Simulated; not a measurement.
# Gd2Mo2C3, PBE: a self-consistent calculation at fixed positions

Program: an electronic-structure code (development build), plane waves with its own PAW datasets. The cell is strained, with displaced atoms. It was generated, and needn't be a real material.

## Input

Lengths are in Å, energies in eV and positions fractional. Keys for the starting density, mixing and convergence are left out.

```yaml
crystal:
  lattice:
    - [0.050477, 3.301917, 0.063349]
    - [5.947283, -1.561731, -0.081401]
    - [2.317695, -0.065918, -5.411873]
  atoms:
    - { symbol: Gd, position: [0.392544, 0.797515, 0.811246] }
    - { symbol: Gd, position: [0.617295, 0.21356, 0.184078] }
    - { symbol: Mo, position: [0.152594, 0.302744, 0.683672] }
    - { symbol: Mo, position: [0.836323, 0.686253, 0.332211] }
    - { symbol: C, position: [0.248423, 0.496252, 0.264125] }
    - { symbol: C, position: [0.782449, 0.503362, 0.7271] }
    - { symbol: C, position: [0.018102, 0.006361, 0.000965] }
kpoints:
  mp_grid: { grid: [6, 4, 4], shift: [0.5, 0.0, 0.5] }
magnetization:
  spin_polarized: false
scf:
  occupations: { method: fermi_dirac }
  lower_state_search: "off"
hamiltonian:
  pseudopotentials: { kind: paw }
  xc: pbe
basis:
  ecutwfc: 420
```

## Result

- Free energy: -29317.0374 eV per cell, -4188.1482 eV per atom (its zero depends on the PAW datasets)
- Energy extrapolated to zero smearing: -29316.2870 eV per cell
- Valence electrons: 76
- k-points at the start of the run: 48
- Spin: not polarised

Electrons near each atom are the smooth valence density's integral over a sphere (radii in Å: Gd 1.40, Mo 1.40, C 1.06). The spheres may overlap, only waves up to 11 Å⁻¹ are summed, and the values aren't ionic charges.

| Atom | Electrons |
|---|---|
| Gd 1 | 15.95 |
| Gd 2 | 15.97 |
| Mo 3 | 13.02 |
| Mo 4 | 12.92 |
| C 5 | 3.80 |
| C 6 | 3.88 |
| C 7 | 3.86 |

Long-wave Fourier components of the smooth valence density, as its integral over the cell times exp(-iG·r), in electrons:

| h k l | d, Å | Re | Im |
|---|---|---|---|
| 0 1 0 | 5.467 | -3.91 | -0.71 |
| 0 0 1 | 5.389 | 4.01 | 0.63 |
| 0 1 1 | 4.963 | 3.26 | -0.02 |
| 0 1 -1 | 3.241 | 14.4 | -2.17 |
| 1 0 0 | 3.196 | -4.75 | 0.50 |
| 1 -1 0 | 3.122 | -6.42 | -0.20 |
| 0 2 1 | 2.966 | -18.5 | 0.62 |
| 0 1 2 | 2.929 | -19.0 | 0.77 |
| 1 -1 -1 | 2.897 | 8.68 | 0.70 |
| 1 0 1 | 2.852 | 11.1 | -0.17 |
| 0 2 0 | 2.733 | -20.5 | 0.28 |
| 0 0 2 | 2.695 | -23.3 | 0.17 |
| 1 0 -1 | 2.657 | -24.1 | -1.13 |
| 1 -1 1 | 2.540 | -21.8 | -0.08 |

This state isn't known to be the ground state.
